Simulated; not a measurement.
# Se4In4, a composed functional: a self-consistent calculation at fixed positions

Program: an electronic-structure code (development build), plane waves with its own PAW datasets. The cell is strained, with displaced atoms. It was generated, and needn't be a real material.

## Input

Lengths are in Å, energies in eV and positions fractional. Keys for the starting density, mixing and convergence are left out.

```yaml
crystal:
  lattice:
    - [5.933116, 3.609445, 0.103998]
    - [-1.902819, 3.479738, 0.004412]
    - [0.066084, -2.271078, 8.125896]
  atoms:
    - { symbol: Se, position: [0.309928, 0.95996, 0.845671] }
    - { symbol: Se, position: [0.798636, 0.429974, 0.826956] }
    - { symbol: In, position: [0.018603, 0.048249, 0.992621] }
    - { symbol: In, position: [0.473959, 0.525103, 0.007598] }
    - { symbol: Se, position: [0.401118, 0.209944, 0.42799] }
    - { symbol: Se, position: [0.912667, 0.679598, 0.476841] }
    - { symbol: In, position: [0.062183, 0.187029, 0.308169] }
    - { symbol: In, position: [0.607866, 0.683743, 0.337848] }
kpoints:
  mp_grid: { grid: [3, 5, 3], shift: [0.0, 0.5, 0.5] }
magnetization:
  spin_polarized: false
scf:
  occupations: { method: gaussian, width: 0.081 }
  lower_state_search: "off"
hamiltonian:
  pseudopotentials: { kind: paw }
  xc: { exchange: rpw86, correlation: pbe }
basis:
  ecutwfc: 420
```

## Result

- Free energy: -44596.3080 eV per cell, -5574.5385 eV per atom (its zero depends on the PAW datasets)
- Energy extrapolated to zero smearing: -44596.3080 eV per cell
- Valence electrons: 116
- k-points at the start of the run: 23
- Spin: not polarised

Electrons near each atom are the smooth valence density's integral over a sphere (radii in Å: Se 1.40, In 1.40). The spheres may overlap, only waves up to 11 Å⁻¹ are summed, and the values aren't ionic charges.

| Atom | Electrons |
|---|---|
| Se 1 | 15.12 |
| Se 2 | 14.93 |
| In 3 | 11.61 |
| In 4 | 11.54 |
| Se 5 | 15.17 |
| Se 6 | 15.23 |
| In 7 | 11.71 |
| In 8 | 11.72 |

Long-wave Fourier components of the smooth valence density, as its integral over the cell times exp(-iG·r), in electrons:

| h k l | d, Å | Re | Im |
|---|---|---|---|
| 0 0 1 | 8.143 | 0.32 | -4.06 |
| 1 0 0 | 6.895 | 1.31 | -0.87 |
| 1 0 -1 | 5.576 | 0.17 | -7.68 |
| 1 0 1 | 4.995 | -3.32 | -4.17 |
| 0 0 2 | 4.071 | 15.6 | 50.5 |
| 0 1 0 | 3.851 | -1.91 | -4.43 |
| 0 1 -1 | 3.849 | 6.50 | -3.66 |
| 1 0 -2 | 3.690 | -1.53 | 1.75 |
| 1 1 -1 | 3.467 | 25.6 | -29.0 |
| 2 0 0 | 3.448 | 15.0 | 23.5 |
| 1 1 0 | 3.389 | -4.89 | -29.2 |
| 1 0 2 | 3.347 | 2.46 | -7.81 |
| 1 -1 0 | 3.336 | 19.9 | -26.8 |
| 2 0 -1 | 3.309 | 12.9 | 19.2 |

This state isn't known to be the ground state.
